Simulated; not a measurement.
# Au10Mo2, PBE: a self-consistent calculation at fixed positions

Program: an electronic-structure code (development build), plane waves with its own PAW datasets. The cell is a known structure type with other elements put in, then strained and with its atoms displaced. It was generated, and needn't be a real material.

## Input

Lengths are in Å, energies in eV and positions fractional. Keys for the starting density, mixing and convergence are left out.

```yaml
crystal:
  lattice:
    - [5.379325, 0.0504, -0.056178]
    - [-2.646015, 4.886543, 0.022173]
    - [-0.10133, -0.012321, 9.7274]
  atoms:
    - { symbol: Au, position: [0.34478, 0.340093, 0.24208] }
    - { symbol: Au, position: [0.003665, 0.341399, 0.760052] }
    - { symbol: Au, position: [0.676146, 0.005948, 0.253942] }
    - { symbol: Au, position: [0.685065, 0.660515, 0.753591] }
    - { symbol: Au, position: [0.002214, 0.661427, 0.25091] }
    - { symbol: Au, position: [0.343198, 0.994107, 0.754091] }
    - { symbol: Au, position: [0.018129, 0.001146, 0.001605] }
    - { symbol: Au, position: [0.998896, 0.995697, 0.510261] }
    - { symbol: Mo, position: [0.339159, 0.650742, 0.501174] }
    - { symbol: Mo, position: [0.682114, 0.342958, 0.005061] }
    - { symbol: Au, position: [0.347667, 0.677392, 0.989472] }
    - { symbol: Au, position: [0.685996, 0.345275, 0.494075] }
kpoints:
  mp_grid: { grid: [4, 4, 2], shift: [0.5, 0.5, 0.0] }
magnetization:
  spin_polarized: false
scf:
  occupations: { method: fermi_dirac }
  lower_state_search: "off"
hamiltonian:
  pseudopotentials: { kind: paw }
  xc: pbe
basis:
  ecutwfc: 420
```

## Result

- Free energy: -141398.5719 eV per cell, -11783.2143 eV per atom (its zero depends on the PAW datasets)
- Energy extrapolated to zero smearing: -141398.2940 eV per cell
- Valence electrons: 218
- k-points at the start of the run: 16
- Spin: not polarised

Electrons near each atom are the smooth valence density's integral over a sphere (radii in Å: Au 1.40, Mo 1.40). The spheres may overlap, only waves up to 11 Å⁻¹ are summed, and the values aren't ionic charges.

| Atom | Electrons |
|---|---|
| Au 1 | 17.64 |
| Au 2 | 17.65 |
| Au 3 | 17.63 |
| Au 4 | 17.65 |
| Au 5 | 17.64 |
| Au 6 | 17.64 |
| Au 7 | 17.65 |
| Au 8 | 17.63 |
| Mo 9 | 12.06 |
| Mo 10 | 12.09 |
| Au 11 | 17.65 |
| Au 12 | 17.63 |

Long-wave Fourier components of the smooth valence density, as its integral over the cell times exp(-iG·r), in electrons:

| h k l | d, Å | Re | Im |
|---|---|---|---|
| 0 0 1 | 9.726 | 2.36 | 1.16 |
| 0 1 0 | 4.911 | 1.02 | 1.36 |
| 0 0 2 | 4.863 | -9.74 | 2.93 |
| 1 0 0 | 4.754 | 6.40 | 2.38 |
| 1 -1 0 | 4.681 | 3.18 | -2.24 |
| 0 1 -1 | 4.388 | 4.03 | 6.53 |
| 0 1 1 | 4.380 | -1.66 | 7.85 |
| 1 0 -1 | 4.304 | -2.86 | -12.1 |
| 1 -1 -1 | 4.247 | -0.28 | 7.00 |
| 1 0 1 | 4.238 | 0.18 | -9.26 |
| 1 -1 1 | 4.190 | -0.01 | 5.71 |
| 0 1 -2 | 3.459 | 6.33 | 2.81 |
| 0 1 2 | 3.452 | 3.54 | -1.49 |
| 1 0 -2 | 3.433 | 5.42 | 0.38 |

This state isn't known to be the ground state.
